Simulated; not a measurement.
# Rh2Si2, PBE with spin-orbit coupling: a self-consistent calculation at fixed positions

Program: an electronic-structure code (development build), plane waves with its own PAW datasets. The cell is a crystal's, with a point defect. It was generated, and needn't be a real material.

## Input

Lengths are in Å, energies in eV and positions fractional. Keys for the starting density, mixing and convergence are left out.

```yaml
crystal:
  lattice:
    - [-0.084262, 4.118819, 0.003076]
    - [4.244544, -0.084262, -0.001778]
    - [2.082207, 2.013704, -5.097471]
  atoms:
    - { symbol: Rh, position: [0.666445, 0.223673, 0.545621] }
    - { symbol: Rh, position: [0.297688, 0.79008, 0.463166] }
    - { symbol: Si, position: [0.364627, 0.406665, 0.204792] }
    - { symbol: Si, position: [0.645217, 0.646372, 0.761081] }
kpoints:
  mp_grid: { grid: [5, 5, 4], shift: [0.5, 0.5, 0.0] }
magnetization:
  noncollinear: true
  spin_orbit: true
scf:
  occupations: { method: gaussian, width: 0.0227 }
hamiltonian:
  pseudopotentials: { kind: paw_fr }
  xc: pbe
basis:
  ecutwfc: 420
```

## Result

- Free energy: -14080.8681 eV per cell, -3520.2170 eV per atom (its zero depends on the PAW datasets)
- Energy extrapolated to zero smearing: -14080.8677 eV per cell
- Valence electrons: 42
- k-points at the start of the run: 51
- Spin: spinor wavefunctions, with every site's spin moment under 0.01 μB

Electrons near each atom are the smooth valence density's integral over a sphere (radii in Å: Rh 1.40, Si 1.40). The spheres may overlap, only waves up to 11 Å⁻¹ are summed, and the values aren't ionic charges.

| Atom | Electrons |
|---|---|
| Rh 1 | 16.22 |
| Rh 2 | 16.20 |
| Si 3 | 3.30 |
| Si 4 | 3.55 |

Long-wave Fourier components of the smooth valence density, as its integral over the cell times exp(-iG·r), in electrons:

| h k l | d, Å | Re | Im |
|---|---|---|---|
| 0 0 1 | 5.098 | -26.8 | 0.88 |
| 0 1 1 | 3.918 | -1.59 | 0.07 |
| 0 1 0 | 3.915 | 2.76 | 0.22 |
| 1 0 0 | 3.819 | -12.3 | -1.05 |
| 1 0 1 | 3.815 | 0.82 | 0.09 |
| 1 -1 0 | 3.015 | -18.7 | -2.96 |
| 1 1 1 | 2.896 | -17.5 | -1.00 |
| 0 1 2 | 2.653 | -5.07 | 0.55 |
| 0 1 -1 | 2.651 | -7.83 | -0.06 |
| 1 0 -1 | 2.623 | 12.4 | 1.54 |
| 1 0 2 | 2.619 | 2.44 | 0.18 |
| 1 -1 -1 | 2.597 | 16.6 | 3.03 |
| 1 -1 1 | 2.594 | 18.7 | 2.46 |
| 0 0 2 | 2.549 | 14.8 | -1.09 |

This state isn't known to be the ground state.
